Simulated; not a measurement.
# IAs4O6K, r2SCAN: a self-consistent calculation at fixed positions

Program: an electronic-structure code (development build), plane waves with its own PAW datasets. The cell is strained, with displaced atoms. It was generated, and needn't be a real material.

## Input

Lengths are in Å, energies in eV and positions fractional. Keys for the starting density, mixing and convergence are left out.

```yaml
crystal:
  lattice:
    - [2.678531, 4.640714, 0.020188]
    - [-2.715015, 4.661778, -0.015593]
    - [0.062124, 0.004606, 9.355856]
  atoms:
    - { symbol: I, position: [0.977605, 0.000682, 0.009339] }
    - { symbol: As, position: [0.345909, 0.344189, 0.222808] }
    - { symbol: As, position: [0.668818, 0.655469, 0.20257] }
    - { symbol: As, position: [0.361538, 0.278315, 0.789204] }
    - { symbol: As, position: [0.683572, 0.648448, 0.795846] }
    - { symbol: O, position: [0.508507, 0.492095, 0.327806] }
    - { symbol: O, position: [0.460683, 0.036088, 0.331181] }
    - { symbol: O, position: [0.954105, 0.527806, 0.345286] }
    - { symbol: O, position: [0.99614, 0.498107, 0.682645] }
    - { symbol: O, position: [0.517714, 0.950718, 0.677892] }
    - { symbol: O, position: [0.485636, 0.477649, 0.669795] }
    - { symbol: K, position: [0.013343, 0.006513, 0.501671] }
kpoints:
  mp_grid: { grid: [4, 4, 2], shift: [0.0, 0.5, 0.5] }
magnetization:
  spin_polarized: false
scf:
  occupations: { method: fermi_dirac }
  lower_state_search: "off"
hamiltonian:
  pseudopotentials: { kind: paw }
  xc: r2scan
basis:
  ecutwfc: 500
```

## Result

- Free energy: -31938.7254 eV per cell, -2661.5605 eV per atom (its zero depends on the PAW datasets)
- Energy extrapolated to zero smearing: -31938.7254 eV per cell
- Valence electrons: 122
- k-points at the start of the run: 16
- Spin: not polarised

Electrons near each atom are the smooth valence density's integral over a sphere (radii in Å: I 1.40, As 1.40, O 0.95, K 1.40). The spheres may overlap, only waves up to 11 Å⁻¹ are summed, and the values aren't ionic charges.

| Atom | Electrons |
|---|---|
| I 1 | 15.09 |
| As 2 | 14.83 |
| As 3 | 14.16 |
| As 4 | 14.44 |
| As 5 | 14.66 |
| O 6 | 5.76 |
| O 7 | 5.66 |
| O 8 | 5.58 |
| O 9 | 5.70 |
| O 10 | 5.75 |
| O 11 | 5.60 |
| K 12 | 7.78 |

Long-wave Fourier components of the smooth valence density, as the integral over the cell of the density times exp(-iG·r), in electrons:

| h k l | d, Å | Re | Im |
|---|---|---|---|
| 0 0 1 | 9.355 | 4.93 | -0.45 |
| 0 1 0 | 4.682 | -13.9 | -2.29 |
| 0 0 2 | 4.678 | -39.5 | 1.03 |
| 1 1 0 | 4.651 | -14.5 | -0.52 |
| 1 0 0 | 4.650 | -16.3 | 4.45 |
| 0 1 -1 | 4.205 | 5.49 | -1.78 |
| 1 0 1 | 4.184 | 3.74 | 3.90 |
| 0 1 1 | 4.168 | 6.63 | 3.92 |
| 1 1 1 | 4.167 | 6.71 | -3.73 |
| 1 1 -1 | 4.163 | 4.04 | 5.70 |
| 1 0 -1 | 4.144 | 5.92 | 4.18 |
| 0 1 -2 | 3.327 | 35.2 | 3.38 |
| 1 0 2 | 3.318 | 41.6 | -0.95 |
| 1 1 2 | 3.300 | 38.9 | -4.45 |

This state isn't known to be the ground state.
